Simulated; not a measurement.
# Lu4P8Ni4, r2SCAN: a self-consistent calculation at fixed positions

Program: an electronic-structure code (development build), plane waves with its own PAW datasets. The cell is a known structure type with other elements put in, then strained and with its atoms displaced. It was generated, and needn't be a real material.

## Input

Lengths are in Å, energies in eV and positions fractional. Keys for the starting density, mixing and convergence are left out.

```yaml
crystal:
  lattice:
    - [0.054414, 8.556612, -0.025529]
    - [4.175113, 0.026555, 0.01411]
    - [2.087769, 4.315418, -8.067648]
  atoms:
    - { symbol: Lu, position: [0.711696, 0.200824, 0.60188] }
    - { symbol: Lu, position: [0.302345, 0.797404, 0.406126] }
    - { symbol: Lu, position: [0.245457, 0.015389, 0.001137] }
    - { symbol: Lu, position: [0.7395, 0.99381, 0.004572] }
    - { symbol: P, position: [0.349512, 0.195145, 0.607643] }
    - { symbol: P, position: [0.02805, 0.188216, 0.614844] }
    - { symbol: P, position: [0.648391, 0.823147, 0.388313] }
    - { symbol: P, position: [0.968579, 0.819507, 0.384475] }
    - { symbol: P, position: [0.92065, 0.437341, 0.159262] }
    - { symbol: P, position: [0.074411, 0.591091, 0.845239] }
    - { symbol: P, position: [0.577486, 0.58249, 0.846748] }
    - { symbol: P, position: [0.425803, 0.414162, 0.153221] }
    - { symbol: Ni, position: [0.595345, 0.364499, 0.293647] }
    - { symbol: Ni, position: [0.105269, 0.339918, 0.30053] }
    - { symbol: Ni, position: [0.404305, 0.659844, 0.707862] }
    - { symbol: Ni, position: [0.907451, 0.651128, 0.695811] }
kpoints:
  mp_grid: { grid: [3, 5, 3], shift: [0.0, 0.5, 0.0] }
magnetization:
  spin_polarized: false
scf:
  occupations: { method: fermi_dirac }
  lower_state_search: "off"
hamiltonian:
  pseudopotentials: { kind: paw }
  xc: r2scan
basis:
  ecutwfc: 500
```

## Result

- Free energy: -88440.1539 eV per cell, -5527.5096 eV per atom (its zero depends on the PAW datasets)
- Energy extrapolated to zero smearing: -88440.0401 eV per cell
- Valence electrons: 212
- k-points at the start of the run: 23
- Spin: not polarised

Electrons near each atom are the smooth valence density's integral over a sphere (radii in Å: Lu 1.40, P 1.39, Ni 1.38). The spheres may overlap, only waves up to 11 Å⁻¹ are summed, and the values aren't ionic charges.

| Atom | Electrons |
|---|---|
| Lu 1 | 22.84 |
| Lu 2 | 22.83 |
| Lu 3 | 22.63 |
| Lu 4 | 22.64 |
| P 5 | 4.47 |
| P 6 | 4.63 |
| P 7 | 4.49 |
| P 8 | 4.56 |
| P 9 | 4.35 |
| P 10 | 4.37 |
| P 11 | 4.59 |
| P 12 | 4.60 |
| Ni 13 | 17.84 |
| Ni 14 | 17.86 |
| Ni 15 | 17.77 |
| Ni 16 | 17.92 |

Long-wave Fourier components of the smooth valence density, as its integral over the cell times exp(-iG·r), in electrons:

| h k l | d, Å | Re | Im |
|---|---|---|---|
| 0 0 1 | 8.062 | -15.4 | -0.12 |
| 1 0 1 | 7.577 | -14.1 | 1.92 |
| 1 0 0 | 7.539 | -11.0 | -0.36 |
| 1 0 2 | 4.563 | 31.3 | -3.32 |
| 1 0 -1 | 4.539 | 24.0 | -1.24 |
| 2 0 1 | 4.278 | -55.0 | -5.64 |
| 0 1 0 | 4.048 | 10.3 | 0.06 |
| 0 1 1 | 4.035 | 7.50 | -0.96 |
| 0 0 2 | 4.031 | -0.37 | -2.31 |
| 2 0 2 | 3.788 | -44.6 | 1.47 |
| 1 1 1 | 3.771 | -34.6 | 2.64 |
| 2 0 0 | 3.769 | -40.5 | -1.41 |
| 1 -1 0 | 3.733 | -28.6 | 1.75 |
| 1 1 0 | 3.420 | 24.1 | -2.59 |

This state isn't known to be the ground state.
